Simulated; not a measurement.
# Li2P2H4O4, r2SCAN: a self-consistent calculation at fixed positions

Program: an electronic-structure code (development build), plane waves with its own PAW datasets. The cell is a known structure type with other elements put in, at an estimated volume, with no exact symmetry. It was generated, and needn't be a real material.

## Input

Lengths are in Å, energies in eV and positions fractional. Keys for the starting density, mixing and convergence are left out.

```yaml
crystal:
  lattice:
    - [-0.28439535, 5.38750566, 0.01016792]
    - [4.85541613, -2.94425847, 0.02264686]
    - [2.02873476, -0.12168069, -6.32794422]
  atoms:
    - { symbol: Li, position: [0.236945, 0.990772, 0.015861] }
    - { symbol: Li, position: [0.779046, 0.002247, 0.996109] }
    - { symbol: P, position: [0.803851, 0.610081, 0.727181] }
    - { symbol: P, position: [0.163823, 0.375177, 0.277131] }
    - { symbol: H, position: [0.665579, 0.720967, 0.566327] }
    - { symbol: H, position: [0.948379, 0.269, 0.410123] }
    - { symbol: H, position: [0.354507, 0.314624, 0.421401] }
    - { symbol: H, position: [0.028013, 0.690094, 0.582153] }
    - { symbol: O, position: [0.913848, 0.830511, 0.867546] }
    - { symbol: O, position: [0.08043, 0.154005, 0.131367] }
    - { symbol: O, position: [0.635565, 0.288522, 0.860987] }
    - { symbol: O, position: [0.387274, 0.741676, 0.142437] }
kpoints:
  mp_grid: { grid: [4, 4, 3], shift: [0.0, 0.5, 0.0] }
magnetization:
  spin_polarized: false
scf:
  occupations: { method: fermi_dirac, width: 0.0193 }
  lower_state_search: "off"
hamiltonian:
  pseudopotentials: { kind: paw }
  xc: r2scan
basis:
  ecutwfc: 500
```

## Result

- Free energy: -4271.5537 eV per cell, -355.9628 eV per atom (its zero depends on the PAW datasets)
- Energy extrapolated to zero smearing: -4271.5537 eV per cell
- Valence electrons: 44
- k-points at the start of the run: 24
- Spin: not polarised

Electrons near each atom are the smooth valence density's integral over a sphere (radii in Å: Li 1.40, P 1.39, H 0.66, O 0.95). The spheres may overlap, only waves up to 11 Å⁻¹ are summed, and the values aren't ionic charges.

| Atom | Electrons |
|---|---|
| Li 1 | 3.95 |
| Li 2 | 4.30 |
| P 3 | 7.40 |
| P 4 | 6.45 |
| H 5 | 0.73 |
| H 6 | 0.92 |
| H 7 | 0.72 |
| H 8 | 0.82 |
| O 9 | 5.86 |
| O 10 | 5.82 |
| O 11 | 5.91 |
| O 12 | 5.73 |

Long-wave Fourier components of the smooth valence density, as its integral over the cell times exp(-iG·r), in electrons:

| h k l | d, Å | Re | Im |
|---|---|---|---|
| 0 0 1 | 6.340 | 15.8 | -0.30 |
| 1 -1 0 | 4.819 | 6.41 | -0.29 |
| 0 1 0 | 4.480 | 3.57 | 0.41 |
| 1 0 0 | 4.413 | 5.33 | 1.08 |
| 0 1 1 | 4.315 | 4.97 | -1.16 |
| 1 -1 -1 | 4.182 | -13.9 | -0.80 |
| 1 0 1 | 3.893 | -13.3 | 0.40 |
| 1 -1 1 | 3.564 | 15.7 | -0.29 |
| 1 0 -1 | 3.401 | 14.1 | 0.21 |
| 0 1 -1 | 3.232 | 9.97 | 1.47 |
| 0 0 2 | 3.170 | -0.68 | -0.06 |
| 0 1 2 | 3.052 | 9.41 | -1.48 |
| 1 -1 -2 | 2.874 | -8.48 | -0.14 |
| 1 -2 -1 | 2.800 | -1.40 | 0.37 |

This state isn't known to be the ground state.
